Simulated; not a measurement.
# K2OsBr6, HSE06: a self-consistent calculation at fixed positions

Program: an electronic-structure code (development build), plane waves with its own PAW datasets. The cell is strained, with displaced atoms. It was generated, and needn't be a real material.

## Input

Lengths are in Å, energies in eV and positions fractional. Keys for the starting density, mixing and convergence are left out.

```yaml
crystal:
  lattice:
    - [-0.003185, 5.241806, 5.238102]
    - [5.176331, 0.037003, 5.197915]
    - [5.22606, 5.251346, -0.012725]
  atoms:
    - { symbol: K, position: [0.270172, 0.236419, 0.242415] }
    - { symbol: K, position: [0.78411, 0.768087, 0.707568] }
    - { symbol: Os, position: [0.962935, 0.989147, 0.046332] }
    - { symbol: Br, position: [0.774273, 0.259413, 0.217791] }
    - { symbol: Br, position: [0.234423, 0.725319, 0.264235] }
    - { symbol: Br, position: [0.251991, 0.735165, 0.777548] }
    - { symbol: Br, position: [0.752887, 0.263611, 0.734946] }
    - { symbol: Br, position: [0.18595, 0.25042, 0.78062] }
    - { symbol: Br, position: [0.793005, 0.725508, 0.234133] }
kpoints:
  mp_grid: { grid: [2, 2, 2], shift: [0, 0, 0] }
magnetization:
  spin_polarized: false
scf:
  occupations: { method: gaussian, width: 0.2228 }
hamiltonian:
  pseudopotentials: { kind: paw }
  xc: hse06
basis:
  ecutwfc: 420
```

## Result

The hybrid ran on the mesh above. Its free energy and density were then corrected to a 3×3×3 mesh, by adding the change that a PBE run showed between the two meshes.

- Free energy: -31180.2051 eV per cell, -3464.4672 eV per atom (its zero depends on the PAW datasets)
- Valence electrons: 76
- k-points at the start of the run: 8
- Spin: not polarised

Electrons near each atom are the smooth valence density's integral over a sphere (radii in Å: K 1.40, Os 1.40, Br 1.40). The spheres may overlap, only waves up to 11 Å⁻¹ are summed, and the values aren't ionic charges.

| Atom | Electrons |
|---|---|
| K 1 | 7.78 |
| K 2 | 7.79 |
| Os 3 | 14.74 |
| Br 4 | 6.20 |
| Br 5 | 6.10 |
| Br 6 | 6.05 |
| Br 7 | 6.06 |
| Br 8 | 6.12 |
| Br 9 | 6.22 |

Long-wave Fourier components of the smooth valence density, as its integral over the cell times exp(-iG·r), in electrons:

| h k l | d, Å | Re | Im |
|---|---|---|---|
| 0 0 1 | 6.053 | 14.2 | -3.93 |
| 1 0 0 | 6.038 | 19.1 | 3.03 |
| 1 1 1 | 6.034 | 15.8 | 0.35 |
| 0 1 0 | 5.977 | 11.9 | 0.74 |
| 1 0 1 | 5.228 | 8.74 | -1.53 |
| 1 1 0 | 5.224 | 9.44 | 5.09 |
| 0 1 1 | 5.202 | 9.03 | -4.53 |
| 1 0 -1 | 3.705 | 13.5 | 1.89 |
| 2 1 1 | 3.705 | 14.9 | -2.85 |
| 1 1 2 | 3.704 | 14.2 | -1.44 |
| 0 1 -1 | 3.686 | 13.3 | 0.66 |
| 1 -1 0 | 3.671 | 13.4 | 0.62 |
| 1 2 1 | 3.668 | 14.3 | 0.13 |
| 2 1 2 | 3.160 | 11.5 | -0.40 |

This state isn't known to be the ground state.
